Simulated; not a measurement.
# O3LaV, PBE0: a self-consistent calculation at fixed positions

Program: an electronic-structure code (development build), plane waves with its own PAW datasets. The cell matches entry 4124856 of the Crystallography Open Database, at 0.965 times its volume per atom.

## Input

Lengths are in Å, energies in eV and positions fractional. Keys for the starting density, mixing and convergence are left out.

```yaml
crystal:
  lattice:
    - [3.8638702, 0.0, 0.0]
    - [0.0, 3.8638702, 0.0]
    - [0.0, 0.0, 3.8638702]
  atoms:
    - { symbol: O, position: [0.5, 0.5, 0.0], spin: 0.0 }
    - { symbol: O, position: [0.0, 0.5, 0.5], spin: 0.0 }
    - { symbol: O, position: [0.5, 0.0, 0.5], spin: 0.0 }
    - { symbol: La, position: [0.0, 0.0, 0.0], spin: 0.0 }
    - { symbol: V, position: [0.5, 0.5, 0.5], spin: 2.0 }
kpoints:
  mp_grid: { grid: [5, 5, 5], shift: [0, 0, 0] }
magnetization:
  spin_polarized: true
scf:
  occupations: { method: fermi_dirac }
hamiltonian:
  pseudopotentials: { kind: paw }
  xc: pbe0
basis:
  ecutwfc: 420
```

## Result

- Free energy: -10874.5842 eV per cell, -2174.9168 eV per atom (its zero depends on the PAW datasets)
- Energy extrapolated to zero smearing: -10874.5841 eV per cell
- Valence electrons: 42
- k-points at the start of the run: 10
- Spin: collinear
- Total spin moment of the cell: about 2.0 μB

Electrons near each atom are the smooth valence density's integral over a sphere (radii in Å: O 0.95, La 1.40, V 1.40). The spheres may overlap, only waves up to 11 Å⁻¹ are summed, and the values aren't ionic charges. The spin moments are the program's own, from other spheres that don't overlap.

| Atom | Electrons | Spin moment, μB |
|---|---|---|
| O 1 | 5.81 | 0.02 |
| O 2 | 5.81 | 0.02 |
| O 3 | 5.81 | 0.02 |
| La 4 | 8.05 | 0.02 |
| V 5 | 13.53 | 1.45 |

Long-wave Fourier components of the smooth valence density, as the integral over the cell of the density times exp(-iG·r), in electrons:

| h k l | d, Å | Re | Im |
|---|---|---|---|
| 0 0 1 | 3.864 | -9.13 | 0.00 |
| 0 1 0 | 3.864 | -9.13 | 0.00 |
| 1 0 0 | 3.864 | -9.13 | 0.00 |
| 0 1 1 | 2.732 | 6.85 | 0.00 |
| 0 1 -1 | 2.732 | 6.74 | 0.00 |
| 1 0 1 | 2.732 | 6.74 | 0.00 |
| 1 0 -1 | 2.732 | 6.85 | 0.00 |
| 1 1 0 | 2.732 | 6.74 | 0.00 |
| 1 -1 0 | 2.732 | 6.85 | 0.00 |
| 1 1 1 | 2.231 | 6.20 | 0.00 |
| 1 1 -1 | 2.231 | 6.20 | 0.00 |
| 1 -1 1 | 2.231 | 6.20 | 0.00 |
| 1 -1 -1 | 2.231 | 6.11 | 0.00 |
| 0 0 2 | 1.932 | 15.4 | 0.00 |

This state isn't known to be the ground state. A hybrid can settle in a wrong state on a partly filled d or f shell, so these values are doubtful.
